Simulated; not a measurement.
# I2Sb2Se4Hf2, PBEsol with spin-orbit coupling: a self-consistent calculation at fixed positions

Program: an electronic-structure code (development build), plane waves with its own PAW datasets. The cell is a known structure type with other elements put in, then strained and with its atoms displaced. It was generated, and needn't be a real material.

## Input

Lengths are in Å, energies in eV and positions fractional. Keys for the starting density, mixing and convergence are left out.

```yaml
crystal:
  lattice:
    - [0.005084, 4.143108, 0.105892]
    - [7.001032, -2.063165, 0.0499]
    - [0.079524, -0.264782, -10.31617]
  atoms:
    - { symbol: I, position: [0.369584, 0.681592, 0.92909] }
    - { symbol: I, position: [0.55683, 0.302337, 0.043272] }
    - { symbol: Sb, position: [0.407168, 0.624299, 0.327868] }
    - { symbol: Sb, position: [0.66757, 0.407306, 0.703545] }
    - { symbol: Se, position: [0.093971, 0.187582, 0.740221] }
    - { symbol: Se, position: [0.995488, 0.891869, 0.239334] }
    - { symbol: Se, position: [0.333848, 0.710441, 0.574753] }
    - { symbol: Se, position: [0.558994, 0.277753, 0.431098] }
    - { symbol: Hf, position: [0.942841, 0.995439, 0.48118] }
    - { symbol: Hf, position: [0.018781, 0.022285, 0.01002] }
kpoints:
  mp_grid: { grid: [5, 3, 2], shift: [0.5, 0.5, 0.5] }
magnetization:
  noncollinear: true
  spin_orbit: true
scf:
  occupations: { method: cold, width: 0.0111 }
hamiltonian:
  pseudopotentials: { kind: paw_fr }
  xc: pbesol
basis:
  ecutwfc: 420
```

## Result

- Free energy: -80624.0008 eV per cell, -8062.4001 eV per atom (its zero depends on the PAW datasets)
- Energy extrapolated to zero smearing: -80624.0008 eV per cell
- Valence electrons: 180
- k-points at the start of the run: 15
- Spin: spinor wavefunctions, with every site's spin moment under 0.01 μB

Electrons near each atom are the smooth valence density's integral over a sphere (radii in Å: I 1.40, Sb 1.40, Se 1.40, Hf 1.40). The spheres may overlap, only waves up to 11 Å⁻¹ are summed, and the values aren't ionic charges.

| Atom | Electrons |
|---|---|
| I 1 | 15.05 |
| I 2 | 15.17 |
| Sb 3 | 12.94 |
| Sb 4 | 12.98 |
| Se 5 | 15.08 |
| Se 6 | 15.10 |
| Se 7 | 14.89 |
| Se 8 | 14.90 |
| Hf 9 | 23.67 |
| Hf 10 | 23.91 |

Long-wave Fourier components of the smooth valence density, as its integral over the cell times exp(-iG·r), in electrons:

| h k l | d, Å | Re | Im |
|---|---|---|---|
| 0 0 1 | 10.306 | -8.14 | -0.35 |
| 0 1 0 | 7.004 | 26.3 | -5.66 |
| 0 1 -1 | 5.811 | -11.9 | 8.38 |
| 0 1 1 | 5.774 | 17.9 | -19.3 |
| 0 0 2 | 5.153 | 36.9 | 5.22 |
| 0 1 -2 | 4.164 | 33.1 | 0.71 |
| 0 1 2 | 4.137 | 21.0 | -3.97 |
| 1 0 0 | 3.972 | 9.56 | -9.68 |
| 1 -1 0 | 3.967 | 44.6 | 1.60 |
| 1 0 -1 | 3.771 | -0.95 | -5.82 |
| 1 -1 -1 | 3.762 | 17.6 | 3.49 |
| 1 -1 1 | 3.645 | -5.47 | -16.9 |
| 1 0 1 | 3.644 | 10.5 | -8.30 |
| 0 2 0 | 3.502 | -3.00 | -5.12 |

This state isn't known to be the ground state.
